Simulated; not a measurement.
# Fe2C2O6, PBE +U: a self-consistent calculation at fixed positions

Program: an electronic-structure code (development build), plane waves with its own PAW datasets. The cell matches entry 9000098 of the Crystallography Open Database, at 0.985 times its volume per atom.

## Input

Lengths are in Å, energies in eV and positions fractional. Keys for the starting density, mixing and convergence are left out.

```yaml
crystal:
  lattice:
    - [2.33230637, 1.34655661, 5.09800478]
    - [-2.33230637, 1.34655661, 5.09800478]
    - [0.0, -2.69311323, 5.09800478]
  atoms:
    - { symbol: Fe, position: [0.0, 0.0, 0.0] }
    - { symbol: Fe, position: [0.5, 0.5, 0.5] }
    - { symbol: C, position: [0.25, 0.25, 0.25] }
    - { symbol: C, position: [0.75, 0.75, 0.75] }
    - { symbol: O, position: [0.5243, 0.9757, 0.25] }
    - { symbol: O, position: [0.25, 0.5243, 0.9757] }
    - { symbol: O, position: [0.9757, 0.25, 0.5243] }
    - { symbol: O, position: [0.4757, 0.0243, 0.75] }
    - { symbol: O, position: [0.75, 0.4757, 0.0243] }
    - { symbol: O, position: [0.0243, 0.75, 0.4757] }
kpoints:
  mp_grid: { grid: [5, 5, 5], shift: [0.5, 0.5, 0.5] }
magnetization:
  spin_polarized: true
scf:
  occupations: { method: cold, width: 0.0132 }
hamiltonian:
  pseudopotentials: { kind: paw }
  xc: pbe
  hubbard: { projectors: atomic, sites: [{ species: Fe, l: d, u_eff: 2.68 }] }
basis:
  ecutwfc: 420
```

## Result

- Free energy: -12863.0258 eV per cell, -1286.3026 eV per atom (its zero depends on the PAW datasets)
- Energy extrapolated to zero smearing: -12863.0258 eV per cell
- Valence electrons: 76
- k-points at the start of the run: 63 (the crystal's symmetry wasn't imposed)
- Spin: collinear
- Total spin moment of the cell: about 0.0 μB

Electrons near each atom are the smooth valence density's integral over a sphere (radii in Å: Fe 1.40, C 1.06, O 0.95). The spheres may overlap, only waves up to 11 Å⁻¹ are summed, and the values aren't ionic charges. The spin moments are the program's own, from other spheres that don't overlap.

| Atom | Electrons | Spin moment, μB |
|---|---|---|
| Fe 1 | 15.32 | 3.43 |
| Fe 2 | 15.32 | -3.43 |
| C 3 | 6.05 | 0.00 |
| C 4 | 6.05 | 0.00 |
| O 5 | 6.00 | 0.00 |
| O 6 | 6.01 | 0.00 |
| O 7 | 6.00 | 0.00 |
| O 8 | 6.00 | 0.00 |
| O 9 | 6.01 | 0.00 |
| O 10 | 6.00 | 0.00 |

Long-wave Fourier components of the smooth valence density, as its integral over the cell times exp(-iG·r), in electrons:

| h k l | d, Å | Re | Im |
|---|---|---|---|
| 0 1 0 | 3.906 | 0.03 | 0.00 |
| 0 0 1 | 3.906 | -0.03 | 0.00 |
| 1 0 1 | 3.572 | 13.0 | 0.00 |
| 0 1 1 | 3.572 | 13.0 | 0.00 |
| 1 1 0 | 3.572 | 13.0 | 0.00 |
| 2 1 1 | 2.777 | 31.2 | 0.00 |
| 1 2 1 | 2.777 | 31.2 | 0.00 |
| 1 1 2 | 2.777 | 31.2 | 0.00 |
| 2 2 2 | 2.549 | -6.53 | 0.00 |
| 2 1 2 | 2.439 | -0.17 | 0.00 |
| 2 2 1 | 2.439 | 0.17 | 0.00 |
| 1 -1 0 | 2.332 | 12.8 | 0.00 |
| 0 1 -1 | 2.332 | 12.9 | 0.00 |
| 1 0 -1 | 2.332 | 12.8 | 0.00 |

This state isn't known to be the ground state.
